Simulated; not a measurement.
# Sr2Cu3I2O4, r2SCAN: a self-consistent calculation at fixed positions

Program: an electronic-structure code (development build), plane waves with its own PAW datasets. The cell is a known structure type with other elements put in, then strained and with its atoms displaced. It was generated, and needn't be a real material.

## Input

Lengths are in Å, energies in eV and positions fractional. Keys for the starting density, mixing and convergence are left out.

```yaml
crystal:
  lattice:
    - [-0.151738, 5.602054, -0.036392]
    - [5.57752, -0.151738, 0.010238]
    - [2.699438, 2.772976, -7.449468]
  atoms:
    - { symbol: Sr, position: [0.370532, 0.378487, 0.262532] }
    - { symbol: Sr, position: [0.648419, 0.639025, 0.722623] }
    - { symbol: Cu, position: [0.521096, 0.996227, 0.991165] }
    - { symbol: Cu, position: [0.995344, 0.489445, 0.007799] }
    - { symbol: Cu, position: [0.001755, 0.006386, 0.001159] }
    - { symbol: I, position: [0.744106, 0.253001, 0.500008] }
    - { symbol: I, position: [0.244148, 0.747678, 0.501292] }
    - { symbol: O, position: [0.251501, 0.250626, 0.000904] }
    - { symbol: O, position: [0.240373, 0.746774, 0.998465] }
    - { symbol: O, position: [0.757648, 0.752615, 0.002673] }
    - { symbol: O, position: [0.750808, 0.254301, 0.99623] }
kpoints:
  mp_grid: { grid: [4, 4, 3], shift: [0.5, 0.0, 0.5] }
magnetization:
  spin_polarized: false
scf:
  occupations: { method: fermi_dirac }
  lower_state_search: "off"
hamiltonian:
  pseudopotentials: { kind: paw }
  xc: r2scan
basis:
  ecutwfc: 500
```

## Result

- Free energy: -44339.4414 eV per cell, -4030.8583 eV per atom (its zero depends on the PAW datasets)
- Energy extrapolated to zero smearing: -44339.3870 eV per cell
- Valence electrons: 135
- k-points at the start of the run: 24
- Spin: not polarised

Electrons near each atom are the smooth valence density's integral over a sphere (radii in Å: Sr 1.40, Cu 1.40, I 1.40, O 0.95). The spheres may overlap, only waves up to 11 Å⁻¹ are summed, and the values aren't ionic charges.

| Atom | Electrons |
|---|---|
| Sr 1 | 7.97 |
| Sr 2 | 7.98 |
| Cu 3 | 18.88 |
| Cu 4 | 19.05 |
| Cu 5 | 19.00 |
| I 6 | 15.21 |
| I 7 | 15.21 |
| O 8 | 5.63 |
| O 9 | 5.64 |
| O 10 | 5.66 |
| O 11 | 5.67 |

Long-wave Fourier components of the smooth valence density, as its integral over the cell times exp(-iG·r), in electrons:

| h k l | d, Å | Re | Im |
|---|---|---|---|
| 0 0 1 | 7.436 | 44.2 | 0.08 |
| 1 0 1 | 5.259 | 7.91 | 0.79 |
| 0 1 0 | 5.223 | 6.54 | -0.86 |
| 1 0 0 | 5.215 | 8.49 | 3.09 |
| 0 1 1 | 5.212 | 8.06 | 0.32 |
| 1 -1 0 | 4.060 | -28.8 | 2.01 |
| 1 1 1 | 3.845 | -28.5 | -1.45 |
| 1 0 2 | 3.734 | 25.2 | -0.83 |
| 0 0 2 | 3.718 | 79.8 | -1.16 |
| 0 1 -1 | 3.709 | 25.1 | -3.75 |
| 0 1 2 | 3.698 | 24.9 | 2.11 |
| 1 0 -1 | 3.687 | 25.7 | 3.07 |
| 1 -1 1 | 3.581 | 7.15 | 3.24 |
| 1 -1 -1 | 3.546 | 6.05 | 4.53 |

This state isn't known to be the ground state.
